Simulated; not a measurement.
# Zr2SBr6GeCu2Se4Cd, PBE +U: a self-consistent calculation at fixed positions

Program: an electronic-structure code (development build), plane waves with its own PAW datasets. The cell is a stack of two films. It was generated, and needn't be a real material.

## Input

Lengths are in Å, energies in eV and positions fractional. Keys for the starting density, mixing and convergence are left out.

```yaml
crystal:
  lattice:
    - [6.910351, 0.088093, -0.016527]
    - [3.014634, 5.51433, -0.084272]
    - [-0.027275, -0.156644, 11.179623]
  atoms:
    - { symbol: Zr, position: [0.600319, 0.437717, 0.40144] }
    - { symbol: Zr, position: [0.928941, 0.775025, 0.134254] }
    - { symbol: S, position: [0.259804, 0.100386, 0.269712] }
    - { symbol: Br, position: [0.094611, 0.428093, 0.394746] }
    - { symbol: Br, position: [0.568247, 0.958715, 0.401759] }
    - { symbol: Br, position: [0.411454, 0.773705, 0.133923] }
    - { symbol: Br, position: [0.933815, 0.269032, 0.135015] }
    - { symbol: Br, position: [0.414979, 0.261606, 0.133896] }
    - { symbol: Br, position: [0.090215, 0.940953, 0.39914] }
    - { symbol: Ge, position: [0.901767, 0.954747, 0.899644] }
    - { symbol: Cu, position: [0.091081, 0.85613, 0.589411], spin: 1.0 }
    - { symbol: Cu, position: [0.300277, 0.254183, 0.794267], spin: 1.0 }
    - { symbol: Se, position: [0.596615, 0.877292, 0.855493] }
    - { symbol: Se, position: [0.006262, 0.126878, 0.751507] }
    - { symbol: Se, position: [0.37154, 0.441992, 0.635335] }
    - { symbol: Se, position: [0.22153, 0.547209, 0.938151] }
    - { symbol: Cd, position: [0.695463, 0.551512, 0.693783] }
kpoints:
  mp_grid: { grid: [3, 4, 2], shift: [0.5, 0.0, 0.0] }
magnetization:
  spin_polarized: true
scf:
  occupations: { method: fermi_dirac }
hamiltonian:
  pseudopotentials: { kind: paw }
  xc: pbe
  hubbard:
    sites: [{ species: Cu, l: d, u_eff: 5.18 }]
    projectors: all-electron-ortho-atomic
total_charge: 1
basis:
  ecutwfc: 420
```

## Result

- Free energy: -73649.8206 eV per cell, -4332.3424 eV per atom (its zero depends on the PAW datasets)
- Energy extrapolated to zero smearing: -73649.6555 eV per cell
- Valence electrons: 207
- k-points at the start of the run: 14
- Spin: collinear

Electrons near each atom are the smooth valence density's integral over a sphere (radii in Å: Zr 1.40, S 1.32, Br 1.40, Ge 1.40, Cu 1.40, Se 1.40, Cd 1.40). The spheres may overlap, only waves up to 11 Å⁻¹ are summed, and the values aren't ionic charges. The spin moments are the program's own, from other spheres that don't overlap.

| Atom | Electrons | Spin moment, μB |
|---|---|---|
| Zr 1 | 9.66 | 1.13 |
| Zr 2 | 9.67 | 0.48 |
| S 3 | 5.57 | 0.04 |
| Br 4 | 6.15 | -0.01 |
| Br 5 | 6.08 | -0.01 |
| Br 6 | 6.12 | 0.00 |
| Br 7 | 6.04 | 0.00 |
| Br 8 | 6.10 | 0.01 |
| Br 9 | 6.24 | -0.01 |
| Ge 10 | 12.97 | -0.01 |
| Cu 11 | 18.68 | 0.00 |
| Cu 12 | 18.71 | -0.01 |
| Se 13 | 15.03 | -0.01 |
| Se 14 | 15.16 | 0.00 |
| Se 15 | 14.99 | -0.01 |
| Se 16 | 15.07 | -0.02 |
| Cd 17 | 18.71 | 0.01 |

Long-wave Fourier components of the smooth valence density, as its integral over the cell times exp(-iG·r), in electrons:

| h k l | d, Å | Re | Im |
|---|---|---|---|
| 0 0 1 | 11.176 | 2.37 | 52.4 |
| 1 0 0 | 6.021 | 9.02 | -21.6 |
| 1 1 0 | 5.664 | 10.1 | 16.5 |
| 0 0 2 | 5.588 | -25.6 | 3.65 |
| 0 1 0 | 5.474 | 0.43 | 2.59 |
| 1 0 1 | 5.322 | 8.92 | 2.12 |
| 1 0 -1 | 5.280 | -1.79 | 1.20 |
| 1 1 -1 | 5.094 | -23.7 | 14.4 |
| 1 1 1 | 5.012 | -28.3 | 19.6 |
| 0 1 -1 | 4.971 | 5.65 | 5.07 |
| 0 1 1 | 4.862 | 16.2 | -0.57 |
| 1 0 2 | 4.115 | 4.43 | -13.5 |
| 1 0 -2 | 4.077 | 11.7 | 3.79 |
| 1 1 -2 | 4.019 | 26.5 | 59.7 |

This state isn't known to be the ground state.
